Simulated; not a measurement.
# N2Ti2I2, PBE: a self-consistent calculation at fixed positions

Program: an electronic-structure code (development build), plane waves with its own PAW datasets. The cell is disordered. It was generated, and needn't be a real material.

## Input

Lengths are in Å, energies in eV and positions fractional. Keys for the starting density, mixing and convergence are left out.

```yaml
crystal:
  lattice:
    - [4.829664, 0.401767, -0.381391]
    - [-0.089747, 4.840856, -0.761918]
    - [-0.772823, -1.350641, 6.164274]
  atoms:
    - { symbol: "N", position: [0.407398, 0.139631, 0.484141] }
    - { symbol: "N", position: [0.242205, 0.498105, 0.686913] }
    - { symbol: Ti, position: [0.884366, 0.112621, 0.230973], spin: 1.0 }
    - { symbol: Ti, position: [0.254716, 0.063447, 0.84327], spin: 1.0 }
    - { symbol: I, position: [0.4804, 0.639484, 0.225685] }
    - { symbol: I, position: [0.764833, 0.519711, 0.764709] }
kpoints:
  mp_grid: { grid: [4, 4, 3], shift: [0.0, 0.0, 0.5] }
magnetization:
  spin_polarized: true
scf:
  occupations: { method: cold, width: 0.1543 }
hamiltonian:
  pseudopotentials: { kind: paw }
  xc: pbe
basis:
  ecutwfc: 420
```

## Result

- Free energy: -20785.4395 eV per cell, -3464.2399 eV per atom (its zero depends on the PAW datasets)
- Energy extrapolated to zero smearing: -20785.4378 eV per cell
- Valence electrons: 68
- k-points at the start of the run: 26
- Spin: collinear
- Total spin moment of the cell: about 3.5 μB

Electrons near each atom are the smooth valence density's integral over a sphere (radii in Å: N 1.02, Ti 1.40, I 1.40). The spheres may overlap, only waves up to 11 Å⁻¹ are summed, and the values aren't ionic charges. The spin moments are the program's own, from other spheres that don't overlap.

| Atom | Electrons | Spin moment, μB |
|---|---|---|
| N 1 | 4.41 | -0.19 |
| N 2 | 4.44 | -0.13 |
| Ti 3 | 10.38 | 1.52 |
| Ti 4 | 10.37 | 1.32 |
| I 5 | 15.05 | -0.05 |
| I 6 | 14.97 | -0.03 |

Long-wave Fourier components of the smooth valence density, as its integral over the cell times exp(-iG·r), in electrons:

| h k l | d, Å | Re | Im |
|---|---|---|---|
| 0 0 1 | 5.814 | 4.10 | 2.15 |
| 1 0 0 | 4.748 | -8.77 | 1.87 |
| 0 1 0 | 4.576 | -7.53 | -1.13 |
| 0 1 -1 | 4.431 | -3.09 | 10.8 |
| 1 0 -1 | 4.104 | -0.53 | -6.68 |
| 1 1 -1 | 3.517 | -2.44 | 12.6 |
| 1 0 1 | 3.361 | 4.59 | 6.88 |
| 1 -1 0 | 3.297 | 9.54 | -1.25 |
| 1 1 0 | 3.293 | 6.46 | -20.3 |
| 0 1 1 | 3.105 | 5.55 | -5.19 |
| 1 -1 1 | 3.019 | 30.7 | -4.54 |
| 0 1 -2 | 2.971 | 8.17 | -12.9 |
| 0 0 2 | 2.907 | -27.5 | 2.03 |
| 1 1 -2 | 2.789 | -20.3 | 23.2 |

This state isn't known to be the ground state.
